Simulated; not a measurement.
# Pd2Br6Cs2, a composed functional +U: a self-consistent calculation at fixed positions

Program: an electronic-structure code (development build), plane waves with its own PAW datasets. The cell is a known structure type with other elements put in, then strained and with its atoms displaced. It was generated, and needn't be a real material.

## Input

Lengths are in Å, energies in eV and positions fractional. Keys for the starting density, mixing and convergence are left out.

```yaml
crystal:
  lattice:
    - [0.025164, 7.369346, -0.023495]
    - [7.465278, 0.025164, -0.049936]
    - [3.781608, 3.714375, -5.419801]
  atoms:
    - { symbol: Pd, position: [0.999964, 0.980891, 0.013171] }
    - { symbol: Pd, position: [0.491441, 0.499939, 0.996223] }
    - { symbol: Br, position: [0.228659, 0.232878, 0.986037] }
    - { symbol: Br, position: [0.219121, 0.77177, 0.00368] }
    - { symbol: Br, position: [0.775693, 0.761855, 0.011682] }
    - { symbol: Br, position: [0.768516, 0.212336, 0.005869] }
    - { symbol: Br, position: [0.711323, 0.715911, 0.577405] }
    - { symbol: Br, position: [0.285888, 0.284185, 0.426453] }
    - { symbol: Cs, position: [0.743335, 0.237764, 0.507085] }
    - { symbol: Cs, position: [0.240348, 0.750565, 0.497746] }
kpoints:
  mp_grid: { grid: [3, 3, 4], shift: [0.0, 0.0, 0.5] }
magnetization:
  spin_polarized: false
scf:
  occupations: { method: fermi_dirac }
  lower_state_search: "off"
hamiltonian:
  pseudopotentials: { kind: paw }
  xc: { exchange: { pbe: 0.23, rpbe: 0.77 }, correlation: pbesol }
  hubbard:
    projectors: all-electron-ortho-atomic
    sites: [{ species: Pd, l: d, u_eff: 1.49 }]
basis:
  ecutwfc: 420
```

## Result

- Free energy: -42127.0284 eV per cell, -4212.7028 eV per atom (its zero depends on the PAW datasets)
- Energy extrapolated to zero smearing: -42126.9641 eV per cell
- Valence electrons: 96
- k-points at the start of the run: 18
- Spin: not polarised

Electrons near each atom are the smooth valence density's integral over a sphere (radii in Å: Pd 1.40, Br 1.40, Cs 1.40). The spheres may overlap, only waves up to 11 Å⁻¹ are summed, and the values aren't ionic charges.

| Atom | Electrons |
|---|---|
| Pd 1 | 17.62 |
| Pd 2 | 17.35 |
| Br 3 | 6.16 |
| Br 4 | 6.29 |
| Br 5 | 6.18 |
| Br 6 | 6.14 |
| Br 7 | 6.26 |
| Br 8 | 6.20 |
| Cs 9 | 6.70 |
| Cs 10 | 6.70 |

Eigenvalues of the Hubbard occupation matrices (for one spin):

- Pd 1 4d: 0.66 0.92 0.99 0.99 0.99
- Pd 2 4d: 0.66 0.94 0.99 0.99 1.00

Long-wave Fourier components of the smooth valence density, as its integral over the cell times exp(-iG·r), in electrons:

| h k l | d, Å | Re | Im |
|---|---|---|---|
| 0 1 1 | 6.173 | 0.91 | 0.32 |
| 1 0 1 | 6.099 | 1.19 | -2.52 |
| 0 1 0 | 6.096 | 1.14 | 2.01 |
| 1 0 0 | 6.063 | 0.93 | -0.81 |
| 0 0 1 | 5.383 | 30.4 | -0.86 |
| 1 1 1 | 5.262 | 29.7 | 1.38 |
| 1 -1 0 | 5.227 | 29.6 | -1.30 |
| 1 1 2 | 3.789 | 29.0 | 1.48 |
| 1 -1 -1 | 3.759 | 28.7 | -0.44 |
| 1 -1 1 | 3.740 | 28.2 | -1.52 |
| 1 1 0 | 3.737 | 28.1 | 3.71 |
| 0 2 1 | 3.732 | 27.9 | 2.00 |
| 2 0 1 | 3.685 | 27.9 | 1.23 |
| 0 1 2 | 3.251 | 7.07 | -1.22 |

This state isn't known to be the ground state.
